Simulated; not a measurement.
# H8Ru2Mg4, PBE: a self-consistent calculation at fixed positions

Program: an electronic-structure code (development build), plane waves with its own PAW datasets. The cell matches entry 1539834 of the Crystallography Open Database, at 0.985 times its volume per atom.

## Input

Lengths are in Å, energies in eV and positions fractional. Keys for the starting density, mixing and convergence are left out.

```yaml
crystal:
  lattice:
    - [3.467494, 4.16338, 0.0]
    - [3.467494, -4.16338, 0.0]
    - [0.0, 0.0, -4.775203]
  atoms:
    - { symbol: H, position: [0.277, 0.723, 0.515] }
    - { symbol: H, position: [0.723, 0.277, 0.015] }
    - { symbol: H, position: [0.723, 0.277, 0.485] }
    - { symbol: H, position: [0.277, 0.723, 0.985] }
    - { symbol: Ru, position: [0.135, 0.865, 0.75] }
    - { symbol: Ru, position: [0.865, 0.135, 0.25] }
    - { symbol: H, position: [0.8779, 0.6541, 0.75] }
    - { symbol: H, position: [0.1221, 0.3459, 0.25] }
    - { symbol: H, position: [0.6541, 0.8779, 0.25] }
    - { symbol: H, position: [0.3459, 0.1221, 0.75] }
    - { symbol: Mg, position: [0.649, 0.931, 0.75] }
    - { symbol: Mg, position: [0.351, 0.069, 0.25] }
    - { symbol: Mg, position: [0.931, 0.649, 0.25] }
    - { symbol: Mg, position: [0.069, 0.351, 0.75] }
kpoints:
  mp_grid: { grid: [4, 4, 4], shift: [0.0, 0.0, 0.5] }
magnetization:
  spin_polarized: false
scf:
  occupations: { method: fermi_dirac }
  lower_state_search: "off"
hamiltonian:
  pseudopotentials: { kind: paw }
  xc: pbe
basis:
  ecutwfc: 420
```

## Result

- Free energy: -19583.9980 eV per cell, -1398.8570 eV per atom (its zero depends on the PAW datasets)
- Energy extrapolated to zero smearing: -19583.9978 eV per cell
- Valence electrons: 80
- k-points at the start of the run: 14
- Spin: not polarised

Electrons near each atom are the smooth valence density's integral over a sphere (radii in Å: H 0.66, Ru 1.40, Mg 1.40). The spheres may overlap, only waves up to 11 Å⁻¹ are summed, and the values aren't ionic charges.

| Atom | Electrons |
|---|---|
| H 1 | 0.72 |
| H 2 | 0.72 |
| H 3 | 0.72 |
| H 4 | 0.72 |
| Ru 5 | 15.79 |
| Ru 6 | 15.79 |
| H 7 | 0.74 |
| H 8 | 0.74 |
| H 9 | 0.74 |
| H 10 | 0.74 |
| Mg 11 | 9.12 |
| Mg 12 | 9.12 |
| Mg 13 | 9.12 |
| Mg 14 | 9.12 |

Long-wave Fourier components of the smooth valence density, as the integral over the cell of the density times exp(-iG·r), in electrons:

| h k l | d, Å | Re | Im |
|---|---|---|---|
| 0 1 0 | 5.329 | 23.3 | 0.00 |
| 1 0 0 | 5.329 | 23.3 | 0.00 |
| 1 -1 0 | 4.163 | -12.2 | 0.00 |
| 0 1 1 | 3.556 | -11.3 | 0.00 |
| 0 1 -1 | 3.556 | 11.3 | 0.00 |
| 1 0 1 | 3.556 | 11.3 | 0.00 |
| 1 0 -1 | 3.556 | -11.3 | 0.00 |
| 1 1 0 | 3.467 | -4.50 | 0.00 |
| 1 -1 1 | 3.138 | -5.68 | 0.00 |
| 1 -1 -1 | 3.138 | 5.68 | 0.00 |
| 0 2 0 | 2.664 | -0.22 | 0.00 |
| 2 0 0 | 2.664 | -0.22 | 0.00 |
| 1 -2 0 | 2.577 | -18.4 | 0.00 |
| 2 -1 0 | 2.577 | -18.4 | 0.00 |

This state isn't known to be the ground state.
